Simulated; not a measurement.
# Te2Cu3O6Br2, PBE: a self-consistent calculation at fixed positions

Program: an electronic-structure code (development build), plane waves with its own PAW datasets. The cell is disordered. It was generated, and needn't be a real material.

## Input

Lengths are in Å, energies in eV and positions fractional. Keys for the starting density, mixing and convergence are left out.

```yaml
crystal:
  lattice:
    - [6.1316, -0.471235, 0.197004]
    - [-0.614174, 6.121463, 0.934813]
    - [1.334568, 0.233658, 6.468439]
  atoms:
    - { symbol: Te, position: [0.407988, 0.972879, 0.069353] }
    - { symbol: Te, position: [0.229447, 0.769886, 0.590045] }
    - { symbol: Cu, position: [0.90517, 0.88199, 0.97137] }
    - { symbol: Cu, position: [0.878605, 0.390063, 0.965016] }
    - { symbol: O, position: [0.01753, 0.248804, 0.289244] }
    - { symbol: O, position: [0.916334, 0.035449, 0.587452] }
    - { symbol: O, position: [0.078481, 0.586839, 0.298816] }
    - { symbol: O, position: [0.997831, 0.894698, 0.325242] }
    - { symbol: Cu, position: [0.680412, 0.64137, 0.640749] }
    - { symbol: O, position: [0.065221, 0.359985, 0.583508] }
    - { symbol: O, position: [0.287813, 0.372288, 0.779394] }
    - { symbol: Br, position: [0.564392, 0.177275, 0.590473] }
    - { symbol: Br, position: [0.408522, 0.463457, 0.094352] }
kpoints:
  mp_grid: { grid: [3, 3, 3], shift: [0.0, 0.5, 0.5] }
magnetization:
  spin_polarized: false
scf:
  occupations: { method: fermi_dirac }
  lower_state_search: "off"
hamiltonian:
  pseudopotentials: { kind: paw }
  xc: pbe
basis:
  ecutwfc: 420
```

## Result

- Free energy: -42778.5835 eV per cell, -3290.6603 eV per atom (its zero depends on the PAW datasets)
- Energy extrapolated to zero smearing: -42778.4104 eV per cell
- Valence electrons: 139
- k-points at the start of the run: 14
- Spin: not polarised

Electrons near each atom are the smooth valence density's integral over a sphere (radii in Å: Te 1.40, Cu 1.40, O 0.95, Br 1.40). The spheres may overlap, only waves up to 11 Å⁻¹ are summed, and the values aren't ionic charges.

| Atom | Electrons |
|---|---|
| Te 1 | 13.75 |
| Te 2 | 13.70 |
| Cu 3 | 17.90 |
| Cu 4 | 17.88 |
| O 5 | 5.22 |
| O 6 | 5.24 |
| O 7 | 5.26 |
| O 8 | 5.28 |
| Cu 9 | 17.89 |
| O 10 | 5.21 |
| O 11 | 5.28 |
| Br 12 | 5.85 |
| Br 13 | 5.83 |

Long-wave Fourier components of the smooth valence density, as its integral over the cell times exp(-iG·r), in electrons:

| h k l | d, Å | Re | Im |
|---|---|---|---|
| 0 0 1 | 6.290 | 10.0 | 17.6 |
| 0 1 0 | 5.998 | -1.85 | 14.9 |
| 1 0 0 | 5.849 | 25.0 | 8.28 |
| 1 0 1 | 4.992 | -6.85 | 5.03 |
| 0 1 1 | 4.880 | 0.66 | -22.0 |
| 1 -1 0 | 4.725 | 0.21 | -4.14 |
| 0 1 -1 | 3.947 | 14.2 | 1.24 |
| 1 -1 1 | 3.869 | -5.14 | 6.64 |
| 1 0 -1 | 3.810 | 18.7 | 16.2 |
| 1 1 1 | 3.805 | -3.29 | 0.65 |
| 1 1 0 | 3.800 | -1.22 | -9.49 |
| 1 -1 -1 | 3.692 | -6.64 | -17.7 |
| 0 0 2 | 3.145 | 26.8 | -22.4 |
| 1 0 2 | 3.137 | 6.83 | 38.5 |

This state isn't known to be the ground state.
